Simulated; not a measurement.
# Y2As2O8, r2SCAN: a self-consistent calculation at fixed positions

Program: an electronic-structure code (development build), plane waves with its own PAW datasets. The cell is a known structure type with other elements put in, at an estimated volume. It was generated, and needn't be a real material.

## Input

Lengths are in Å, energies in eV and positions fractional. Keys for the starting density, mixing and convergence are left out.

```yaml
crystal:
  lattice:
    - [-3.699619, 3.699619, 3.251732]
    - [3.699619, -3.699619, 3.251732]
    - [3.699619, 3.699619, -3.251732]
  atoms:
    - { symbol: "Y", position: [0.0, 0.0, 0.0] }
    - { symbol: "Y", position: [0.75, 0.25, 0.5] }
    - { symbol: As, position: [0.5, 0.5, 0.0] }
    - { symbol: As, position: [0.25, 0.75, 0.5] }
    - { symbol: O, position: [0.514, 0.332, 0.182] }
    - { symbol: O, position: [0.082, 0.4, 0.318] }
    - { symbol: O, position: [0.15, 0.332, 0.818] }
    - { symbol: O, position: [0.082, 0.764, 0.682] }
    - { symbol: O, position: [0.236, 0.918, 0.318] }
    - { symbol: O, position: [0.668, 0.486, 0.818] }
    - { symbol: O, position: [0.6, 0.918, 0.682] }
    - { symbol: O, position: [0.668, 0.85, 0.182] }
kpoints:
  mp_grid: { grid: [4, 4, 4], shift: [0.0, 0.0, 0.0] }
magnetization:
  spin_polarized: false
scf:
  occupations: { method: gaussian, width: 0.0146 }
  lower_state_search: "off"
hamiltonian:
  pseudopotentials: { kind: paw }
  xc: r2scan
basis:
  ecutwfc: 500
```

## Result

- Free energy: -22006.8634 eV per cell, -1833.9053 eV per atom (its zero depends on the PAW datasets)
- Energy extrapolated to zero smearing: -22006.8634 eV per cell
- Valence electrons: 100
- k-points at the start of the run: 13
- Spin: not polarised

Electrons near each atom are the smooth valence density's integral over a sphere (radii in Å: Y 1.40, As 1.40, O 0.95). The spheres may overlap, only waves up to 11 Å⁻¹ are summed, and the values aren't ionic charges.

| Atom | Electrons |
|---|---|
| Y 1 | 8.60 |
| Y 2 | 8.60 |
| As 3 | 16.17 |
| As 4 | 16.17 |
| O 5 | 5.76 |
| O 6 | 5.76 |
| O 7 | 5.76 |
| O 8 | 5.76 |
| O 9 | 5.76 |
| O 10 | 5.76 |
| O 11 | 5.76 |
| O 12 | 5.76 |

Long-wave Fourier components of the smooth valence density, as its integral over the cell times exp(-iG·r), in electrons:

| h k l | d, Å | Re | Im |
|---|---|---|---|
| 0 1 0 | 4.885 | -6.62 | 6.62 |
| 0 1 -1 | 4.885 | -6.62 | -6.62 |
| 1 0 0 | 4.885 | -6.62 | -6.62 |
| 1 0 -1 | 4.885 | -6.62 | 6.62 |
| 1 -1 -1 | 3.700 | 41.2 | 0.00 |
| 1 -1 1 | 3.700 | 41.2 | 0.00 |
| 0 1 1 | 2.949 | -11.8 | -11.8 |
| 1 -2 0 | 2.949 | -11.8 | 11.8 |
| 0 1 -2 | 2.949 | -11.8 | 11.8 |
| 1 0 1 | 2.949 | -11.8 | 11.8 |
| 1 0 -2 | 2.949 | -11.8 | -11.8 |
| 1 -2 1 | 2.949 | -11.8 | -11.8 |
| 2 -1 0 | 2.949 | -11.8 | 11.8 |
| 2 -1 -1 | 2.949 | -11.8 | -11.8 |

This state isn't known to be the ground state.
